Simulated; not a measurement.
# N2CaTl, PBE with spin-orbit coupling: a self-consistent calculation at fixed positions

Program: an electronic-structure code (development build), plane waves with its own PAW datasets. The cell is a known structure type with other elements put in, at an estimated volume. It was generated, and needn't be a real material.

## Input

Lengths are in Å, energies in eV and positions fractional. Keys for the starting density, mixing and convergence are left out.

```yaml
crystal:
  lattice:
    - [1.739237, 3.012441, 0.0]
    - [-1.739237, 3.012441, 0.0]
    - [0.0, -2.008294, 5.710927]
  atoms:
    - { symbol: "N", position: [0.25, 0.25, 0.75] }
    - { symbol: "N", position: [0.75, 0.75, 0.25] }
    - { symbol: Ca, position: [0.5, 0.5, 0.5] }
    - { symbol: Tl, position: [0.0, 0.0, 0.0] }
kpoints:
  mp_grid: { grid: [6, 6, 3], shift: [0.5, 0.5, 0.5] }
magnetization:
  noncollinear: true
  spin_orbit: true
scf:
  occupations: { method: fermi_dirac }
hamiltonian:
  pseudopotentials: { kind: paw_fr }
  xc: pbe
basis:
  ecutwfc: 420
```

## Result

- Free energy: -14063.4087 eV per cell, -3515.8522 eV per atom (its zero depends on the PAW datasets)
- Energy extrapolated to zero smearing: -14063.3360 eV per cell
- Valence electrons: 33
- k-points at the start of the run: 33
- Spin: spinor wavefunctions, with every site's spin moment under 0.01 μB

Electrons near each atom are the smooth valence density's integral over a sphere (radii in Å: N 1.02, Ca 1.40, Tl 1.40). The spheres may overlap, only waves up to 11 Å⁻¹ are summed, and the values aren't ionic charges.

| Atom | Electrons |
|---|---|
| N 1 | 4.61 |
| N 2 | 4.61 |
| Ca 3 | 8.65 |
| Tl 4 | 11.25 |

Long-wave Fourier components of the smooth valence density, as its integral over the cell times exp(-iG·r), in electrons:

| h k l | d, Å | Re | Im |
|---|---|---|---|
| 0 0 1 | 5.711 | 2.41 | 0.00 |
| 0 1 0 | 2.967 | 1.22 | 0.00 |
| 1 0 0 | 2.967 | 1.22 | 0.00 |
| 1 1 -1 | 2.967 | 1.22 | 0.00 |
| 0 0 2 | 2.856 | 5.42 | 0.00 |
| 0 1 -1 | 2.842 | 5.35 | 0.00 |
| 1 0 -1 | 2.842 | 5.35 | 0.00 |
| 1 1 0 | 2.842 | 5.35 | 0.00 |
| 0 1 1 | 2.464 | 15.7 | 0.00 |
| 1 0 1 | 2.464 | 15.7 | 0.00 |
| 1 1 -2 | 2.464 | 15.7 | 0.00 |
| 0 1 -2 | 2.262 | 0.56 | 0.00 |
| 1 0 -2 | 2.262 | 0.56 | 0.00 |
| 1 1 1 | 2.262 | 0.56 | 0.00 |

A later search on this cell and these settings reached a state 6.1 meV per atom lower, so the state above isn't the ground state.
